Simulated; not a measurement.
# Al2IrS4, r2SCANh: a self-consistent calculation at fixed positions

Program: an electronic-structure code (development build), plane waves with its own PAW datasets. The cell is a known structure type with other elements put in, at an estimated volume. It was generated, and needn't be a real material.

## Input

Lengths are in Å, energies in eV and positions fractional. Keys for the starting density, mixing and convergence are left out.

```yaml
crystal:
  lattice:
    - [0.0, 5.389537, 0.0]
    - [5.389537, 0.0, 0.0]
    - [2.694768, 2.694768, -5.070395]
  atoms:
    - { symbol: Al, position: [0.75, 0.25, 0.5] }
    - { symbol: Ir, position: [0.0, 0.0, 0.0] }
    - { symbol: S, position: [0.403, 0.413, 0.724] }
    - { symbol: S, position: [0.587, 0.127, 0.276] }
    - { symbol: S, position: [0.873, 0.863, 0.724] }
    - { symbol: S, position: [0.137, 0.597, 0.276] }
    - { symbol: Al, position: [0.5, 0.5, 0.0] }
kpoints:
  mp_grid: { grid: [2, 2, 2], shift: [0, 0, 0] }
magnetization:
  spin_polarized: false
scf:
  occupations: { method: fermi_dirac, width: 0.0294 }
hamiltonian:
  pseudopotentials: { kind: paw }
  xc: r2scanh
basis:
  ecutwfc: 500
```

## Result

The hybrid ran on the mesh above. Its free energy and density were then corrected to a 4×4×4 mesh, by adding the change that an r2SCAN run showed between the two meshes.

- Free energy: -16654.3543 eV per cell, -2379.1935 eV per atom (its zero depends on the PAW datasets)
- Valence electrons: 47
- k-points at the start of the run: 4
- Spin: not polarised

Electrons near each atom are the smooth valence density's integral over a sphere (radii in Å: Al 1.40, Ir 1.40, S 1.32). The spheres may overlap, only waves up to 11 Å⁻¹ are summed, and the values aren't ionic charges.

| Atom | Electrons |
|---|---|
| Al 1 | 2.49 |
| Ir 2 | 15.70 |
| S 3 | 5.46 |
| S 4 | 5.46 |
| S 5 | 5.46 |
| S 6 | 5.46 |
| Al 7 | 2.55 |

Long-wave Fourier components of the smooth valence density, as its integral over the cell times exp(-iG·r), in electrons:

| h k l | d, Å | Re | Im |
|---|---|---|---|
| 0 0 1 | 5.070 | 10.9 | 0.00 |
| 0 1 0 | 4.759 | 10.6 | -0.98 |
| 0 1 1 | 4.759 | 10.6 | 0.98 |
| 1 0 0 | 4.759 | 10.6 | 0.98 |
| 1 0 1 | 4.759 | 10.6 | -0.98 |
| 1 -1 0 | 3.811 | 12.1 | 0.00 |
| 1 1 1 | 3.811 | 12.1 | 0.00 |
| 1 1 2 | 3.046 | 11.0 | -10.5 |
| 1 -1 1 | 3.046 | 11.0 | 10.5 |
| 1 -1 -1 | 3.046 | 11.0 | -10.5 |
| 1 1 0 | 3.046 | 11.0 | 10.5 |
| 0 1 2 | 2.864 | 10.2 | -0.40 |
| 1 0 2 | 2.864 | 10.2 | 0.40 |
| 0 1 -1 | 2.864 | 10.2 | 0.40 |

This state isn't known to be the ground state.
